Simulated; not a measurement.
# F2O2I2Bi4, r2SCAN: a self-consistent calculation at fixed positions

Program: an electronic-structure code (development build), plane waves with its own PAW datasets. The cell is a slab in vacuum. It was generated, and needn't be a real material.

## Input

Lengths are in Å, energies in eV and positions fractional. Keys for the starting density, mixing and convergence are left out.

```yaml
crystal:
  lattice:
    - [6.192983, 0.0, 0.0]
    - [-0.027697, 6.136421, 0.0]
    - [0.0, 0.0, 21.87401998]
  atoms:
    - { symbol: F, position: [0.520432, 0.925895, 0.45279302] }
    - { symbol: F, position: [0.506935, 0.429445, 0.45201887] }
    - { symbol: O, position: [0.009526, 0.9224, 0.45429869] }
    - { symbol: O, position: [0.003262, 0.437005, 0.45718982] }
    - { symbol: I, position: [0.817723, 0.68496, 0.60952097] }
    - { symbol: I, position: [0.233331, 0.179394, 0.61141116] }
    - { symbol: Bi, position: [0.780248, 0.669488, 0.39224048] }
    - { symbol: Bi, position: [0.237156, 0.179042, 0.38858884] }
    - { symbol: Bi, position: [0.802255, 0.183369, 0.52132921] }
    - { symbol: Bi, position: [0.232166, 0.671858, 0.51858814] }
kpoints:
  mp_grid: { grid: [3, 3, 1], shift: [0.0, 0.5, 0.0] }
magnetization:
  spin_polarized: false
scf:
  occupations: { method: fermi_dirac }
  lower_state_search: "off"
hamiltonian:
  pseudopotentials: { kind: paw }
  xc: r2scan
efield:
  axis: 3
  dipole_correction: true
basis:
  ecutwfc: 500
```

## Result

- Free energy: -67452.3318 eV per cell, -6745.2332 eV per atom (its zero depends on the PAW datasets)
- Energy extrapolated to zero smearing: -67452.2290 eV per cell
- Valence electrons: 120
- k-points at the start of the run: 5
- Spin: not polarised

Electrons near each atom are the smooth valence density's integral over a sphere (radii in Å: F 0.96, O 0.95, I 1.40, Bi 1.40). The spheres may overlap, only waves up to 11 Å⁻¹ are summed, and the values aren't ionic charges.

| Atom | Electrons |
|---|---|
| F 1 | 6.64 |
| F 2 | 6.65 |
| O 3 | 5.48 |
| O 4 | 5.51 |
| I 5 | 15.04 |
| I 6 | 15.03 |
| Bi 7 | 12.48 |
| Bi 8 | 12.49 |
| Bi 9 | 12.41 |
| Bi 10 | 12.41 |

Long-wave Fourier components of the smooth valence density, as its integral over the cell times exp(-iG·r), in electrons:

| h k l | d, Å | Re | Im |
|---|---|---|---|
| 0 0 1 | 21.874 | -103 | -0.92 |
| 0 0 2 | 10.937 | 59.9 | 2.72 |
| 0 0 3 | 7.291 | -12.9 | -5.82 |
| 1 0 0 | 6.193 | 14.6 | -1.37 |
| 0 1 0 | 6.136 | -1.24 | 0.05 |
| 1 0 1 | 5.959 | -11.3 | 4.94 |
| 1 0 -1 | 5.959 | -12.5 | -3.39 |
| 0 1 1 | 5.908 | 1.30 | 0.31 |
| 0 1 -1 | 5.908 | 1.34 | -1.01 |
| 0 0 4 | 5.468 | -18.2 | 9.64 |
| 1 0 2 | 5.389 | 4.38 | -6.34 |
| 1 0 -2 | 5.389 | 6.52 | 7.38 |
| 0 1 2 | 5.352 | -1.67 | -0.07 |
| 0 1 -2 | 5.352 | -1.24 | 1.99 |

This state isn't known to be the ground state.
